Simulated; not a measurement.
# OMo, PBE: a self-consistent calculation at fixed positions

Program: an electronic-structure code (development build), plane waves with its own PAW datasets. The system is an isolated atom, molecule or cluster in a periodic box.

## Input

Lengths are in Å, energies in eV and positions fractional. Keys for the starting density, mixing and convergence are left out.

```yaml
crystal:
  lattice:
    - [9.784984, 0.0, 0.0]
    - [0.0, 9.519758, 0.0]
    - [0.0, 0.0, 7.801346]
  atoms:
    - { symbol: O, position: [0.832639, 0.79545, 0.618594] }
    - { symbol: Mo, position: [0.05934, 0.643864, 0.560622] }
kpoints:
  mp_grid: { grid: [1, 1, 1], shift: [0.0, 0.0, 0.0] }
magnetization:
  spin_polarized: false
scf:
  occupations: { method: fermi_dirac }
  lower_state_search: "off"
hamiltonian:
  pseudopotentials: { kind: paw }
  xc: pbe
basis:
  ecutwfc: 420
```

## Result

- Free energy: -5510.5651 eV per cell, -2755.2826 eV per atom (its zero depends on the PAW datasets)
- Energy extrapolated to zero smearing: -5510.2533 eV per cell
- Valence electrons: 20
- k-points at the start of the run: 1
- Spin: not polarised

Electrons near each atom are the smooth valence density's integral over a sphere (radii in Å: O 0.95, Mo 1.40). The spheres may overlap, only waves up to 11 Å⁻¹ are summed, and the values aren't ionic charges.

| Atom | Electrons |
|---|---|
| O 1 | 5.19 |
| Mo 2 | 12.01 |

Long-wave Fourier components of the smooth valence density, as its integral over the cell times exp(-iG·r), in electrons:

| h k l | d, Å | Re | Im |
|---|---|---|---|
| 1 0 0 | 9.785 | 15.0 | 0.83 |
| 0 1 0 | 9.520 | -6.05 | 15.9 |
| 0 0 1 | 7.801 | -15.8 | 8.68 |
| 1 1 0 | 6.823 | -7.59 | 15.7 |
| 1 -1 0 | 6.823 | -4.48 | -7.57 |
| 1 0 1 | 6.100 | -14.0 | 6.12 |
| 1 0 -1 | 6.100 | -10.3 | -5.87 |
| 0 1 1 | 6.034 | -1.79 | -14.1 |
| 0 1 -1 | 6.034 | 12.5 | -11.0 |
| 1 1 1 | 5.136 | -0.82 | -16.4 |
| 1 1 -1 | 5.136 | 12.4 | -8.81 |
| 1 -1 1 | 5.136 | 7.69 | 6.37 |
| 1 -1 -1 | 5.136 | 1.73 | 6.02 |
| 2 0 0 | 4.893 | 5.20 | -2.46 |

This state isn't known to be the ground state.
